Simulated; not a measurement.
# MgCl2O2H4Ag, a composed functional: a self-consistent calculation at fixed positions

Program: an electronic-structure code (development build), plane waves with its own PAW datasets. The cell is a crystal's, with a point defect. It was generated, and needn't be a real material.

## Input

Lengths are in Å, energies in eV and positions fractional. Keys for the starting density, mixing and convergence are left out.

```yaml
crystal:
  lattice:
    - [3.866545, 4.484143, 0.02237]
    - [3.865116, -4.482908, 0.00243]
    - [0.582537, -0.008311, -3.778775]
  atoms:
    - { symbol: Mg, position: [0.012001, 0.003145, 0.966605] }
    - { symbol: Cl, position: [0.249631, 0.245555, 0.44562] }
    - { symbol: Cl, position: [0.75878, 0.746303, 0.569961] }
    - { symbol: O, position: [0.224759, 0.752302, 0.996939] }
    - { symbol: O, position: [0.779032, 0.231023, 0.996983] }
    - { symbol: H, position: [0.386201, 0.771578, 0.82582] }
    - { symbol: H, position: [0.232208, 0.617655, 0.110848] }
    - { symbol: H, position: [0.616504, 0.229508, 0.128988] }
    - { symbol: H, position: [0.766997, 0.408625, 0.85705] }
    - { symbol: Ag, position: [0.529645, 0.531791, 0.101739] }
kpoints:
  mp_grid: { grid: [3, 3, 5], shift: [0.5, 0.5, 0.5] }
magnetization:
  spin_polarized: false
scf:
  occupations: { method: fermi_dirac }
  lower_state_search: "off"
hamiltonian:
  pseudopotentials: { kind: paw }
  xc:
    exchange: { pbe: { weight: 1.0, kappa: 0.818, mu: 0.1676 } }
    correlation: lyp
basis:
  ecutwfc: 420
```

## Result

- Free energy: -12795.0611 eV per cell, -1279.5061 eV per atom (its zero depends on the PAW datasets)
- Energy extrapolated to zero smearing: -12795.0232 eV per cell
- Valence electrons: 59
- k-points at the start of the run: 23
- Spin: not polarised

Electrons near each atom are the smooth valence density's integral over a sphere (radii in Å: Mg 1.40, Cl 1.28, O 0.95, H 0.66, Ag 1.40). The spheres may overlap, only waves up to 11 Å⁻¹ are summed, and the values aren't ionic charges.

| Atom | Electrons |
|---|---|
| Mg 1 | 9.03 |
| Cl 2 | 6.29 |
| Cl 3 | 6.28 |
| O 4 | 6.01 |
| O 5 | 5.83 |
| H 6 | 0.80 |
| H 7 | 1.35 |
| H 8 | 0.91 |
| H 9 | 0.75 |
| Ag 10 | 18.34 |

Long-wave Fourier components of the smooth valence density, as its integral over the cell times exp(-iG·r), in electrons:

| h k l | d, Å | Re | Im |
|---|---|---|---|
| 1 0 0 | 5.821 | -6.60 | 2.48 |
| 0 1 0 | 5.815 | -8.05 | 3.24 |
| 1 -1 0 | 4.484 | 21.6 | -0.20 |
| 1 1 0 | 3.823 | 23.4 | -5.86 |
| 0 0 1 | 3.781 | 22.4 | -6.21 |
| 0 1 1 | 3.353 | -5.31 | 11.5 |
| 1 0 1 | 3.344 | -4.23 | 11.1 |
| 1 0 -1 | 3.021 | -0.84 | -7.44 |
| 0 1 -1 | 3.013 | -1.51 | -6.63 |
| 1 1 1 | 2.914 | 30.0 | -9.40 |
| 2 0 0 | 2.910 | 2.52 | -5.02 |
| 0 2 0 | 2.907 | 2.22 | -6.37 |
| 1 -1 -1 | 2.897 | 0.88 | 6.34 |
| 1 -1 1 | 2.884 | 1.37 | -5.23 |

This state isn't known to be the ground state.
